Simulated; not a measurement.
# Ga4Au4Ca4, r2SCAN: a self-consistent calculation at fixed positions

Program: an electronic-structure code (development build), plane waves with its own PAW datasets. The cell is disordered. It was generated, and needn't be a real material.

## Input

Lengths are in Å, energies in eV and positions fractional. Keys for the starting density, mixing and convergence are left out.

```yaml
crystal:
  lattice:
    - [6.756436, -1.02425, 0.04319]
    - [0.107053, 6.181941, -0.643771]
    - [-0.49252, 0.04655, 6.47569]
  atoms:
    - { symbol: Ga, position: [0.216584, 0.333216, 0.60945] }
    - { symbol: Ga, position: [0.333036, 0.591921, 0.367145] }
    - { symbol: Ga, position: [0.891165, 0.195221, 0.43785] }
    - { symbol: Ga, position: [0.963241, 0.552657, 0.300847] }
    - { symbol: Au, position: [0.688221, 0.677084, 0.53393] }
    - { symbol: Au, position: [0.479016, 0.907778, 0.174819] }
    - { symbol: Au, position: [0.133934, 0.912804, 0.50638] }
    - { symbol: Au, position: [0.366312, 0.715665, 0.784317] }
    - { symbol: Ca, position: [0.955114, 0.66827, 0.895196] }
    - { symbol: Ca, position: [0.880184, 0.166592, 5.4e-05] }
    - { symbol: Ca, position: [0.54737, 0.106527, 0.621041] }
    - { symbol: Ca, position: [0.352949, 0.294598, 0.019431] }
kpoints:
  mp_grid: { grid: [3, 3, 3], shift: [0.5, 0.0, 0.5] }
magnetization:
  spin_polarized: false
scf:
  occupations: { method: fermi_dirac }
  lower_state_search: "off"
hamiltonian:
  pseudopotentials: { kind: paw }
  xc: r2scan
basis:
  ecutwfc: 500
```

## Result

- Free energy: -75103.0423 eV per cell, -6258.5869 eV per atom (its zero depends on the PAW datasets)
- Energy extrapolated to zero smearing: -75102.9495 eV per cell
- Valence electrons: 168
- k-points at the start of the run: 14
- Spin: not polarised

Electrons near each atom are the smooth valence density's integral over a sphere (radii in Å: Ga 1.40, Au 1.40, Ca 1.40). The spheres may overlap, only waves up to 11 Å⁻¹ are summed, and the values aren't ionic charges.

| Atom | Electrons |
|---|---|
| Ga 1 | 12.32 |
| Ga 2 | 12.34 |
| Ga 3 | 12.17 |
| Ga 4 | 12.24 |
| Au 5 | 17.90 |
| Au 6 | 17.88 |
| Au 7 | 17.98 |
| Au 8 | 17.98 |
| Ca 9 | 8.46 |
| Ca 10 | 8.49 |
| Ca 11 | 8.58 |
| Ca 12 | 8.49 |

Long-wave Fourier components of the smooth valence density, as its integral over the cell times exp(-iG·r), in electrons:

| h k l | d, Å | Re | Im |
|---|---|---|---|
| 1 0 0 | 6.750 | -5.11 | -19.8 |
| 0 0 1 | 6.441 | -36.7 | -1.33 |
| 0 1 0 | 6.125 | -1.17 | 25.4 |
| 1 -1 0 | 4.891 | -14.0 | 20.6 |
| 1 0 -1 | 4.868 | -19.8 | 5.94 |
| 0 1 -1 | 4.699 | 5.58 | -5.84 |
| 1 0 1 | 4.476 | -3.11 | -4.30 |
| 1 1 0 | 4.249 | -2.87 | -14.3 |
| 0 1 1 | 4.217 | 1.24 | -8.83 |
| 1 -1 1 | 3.944 | -13.7 | 16.9 |
| 1 -1 -1 | 3.848 | -17.8 | -13.9 |
| 1 1 -1 | 3.775 | -4.15 | 2.45 |
| 2 0 0 | 3.375 | 6.08 | 24.3 |
| 1 1 1 | 3.355 | -12.2 | 17.2 |

This state isn't known to be the ground state.
